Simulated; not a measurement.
# Li3GdH2, a composed functional: a self-consistent calculation at fixed positions

Program: an electronic-structure code (development build), plane waves with its own PAW datasets. The cell is a known structure type with other elements put in, at an estimated volume. It was generated, and needn't be a real material.

## Input

Lengths are in Å, energies in eV and positions fractional. Keys for the starting density, mixing and convergence are left out.

```yaml
crystal:
  lattice:
    - [3.925442, 0.0, 0.0]
    - [-1.962721, 3.399534, 0.0]
    - [0.0, 0.0, 6.227947]
  atoms:
    - { symbol: Li, position: [0.3333, 0.6667, 0.643] }
    - { symbol: Li, position: [0.6667, 0.3333, 0.357] }
    - { symbol: Li, position: [0.0, 0.0, 0.5] }
    - { symbol: Gd, position: [0.0, 0.0, 0.0] }
    - { symbol: H, position: [0.3333, 0.6667, 0.24612] }
    - { symbol: H, position: [0.6667, 0.3333, 0.75388] }
kpoints:
  mp_grid: { grid: [5, 5, 3], shift: [0.0, 0.0, 0.0] }
magnetization:
  spin_polarized: false
scf:
  occupations: { method: fermi_dirac }
  lower_state_search: "off"
hamiltonian:
  pseudopotentials: { kind: paw }
  xc:
    exchange: { pbe: { weight: 1.0, kappa: 0.695, mu: 0.1895 } }
    correlation: pbe
basis:
  ecutwfc: 420
```

## Result

- Free energy: -9929.2183 eV per cell, -1654.8697 eV per atom (its zero depends on the PAW datasets)
- Energy extrapolated to zero smearing: -9928.7602 eV per cell
- Valence electrons: 29
- k-points at the start of the run: 24
- Spin: not polarised

Electrons near each atom are the smooth valence density's integral over a sphere (radii in Å: Li 1.40, Gd 1.40, H 0.66). The spheres may overlap, only waves up to 11 Å⁻¹ are summed, and the values aren't ionic charges.

| Atom | Electrons |
|---|---|
| Li 1 | 2.73 |
| Li 2 | 2.73 |
| Li 3 | 2.77 |
| Gd 4 | 15.84 |
| H 5 | 0.55 |
| H 6 | 0.55 |

Long-wave Fourier components of the smooth valence density, as its integral over the cell times exp(-iG·r), in electrons:

| h k l | d, Å | Re | Im |
|---|---|---|---|
| 0 0 1 | 6.228 | 9.80 | 0.00 |
| 1 0 0 | 3.400 | 10.8 | 0.00 |
| 0 1 0 | 3.400 | 10.8 | 0.00 |
| 1 -1 0 | 3.400 | 10.8 | 0.00 |
| 0 0 2 | 3.114 | 10.5 | 0.00 |
| 0 1 1 | 2.984 | 8.48 | 0.00 |
| 0 1 -1 | 2.984 | 11.1 | 0.00 |
| 1 0 1 | 2.984 | 11.1 | 0.00 |
| 1 0 -1 | 2.984 | 8.48 | 0.00 |
| 1 -1 1 | 2.984 | 8.48 | 0.00 |
| 1 -1 -1 | 2.984 | 11.1 | 0.00 |
| 0 1 2 | 2.296 | 13.2 | 0.00 |
| 0 1 -2 | 2.296 | 7.78 | 0.00 |
| 1 0 2 | 2.296 | 7.78 | 0.00 |

This state isn't known to be the ground state.
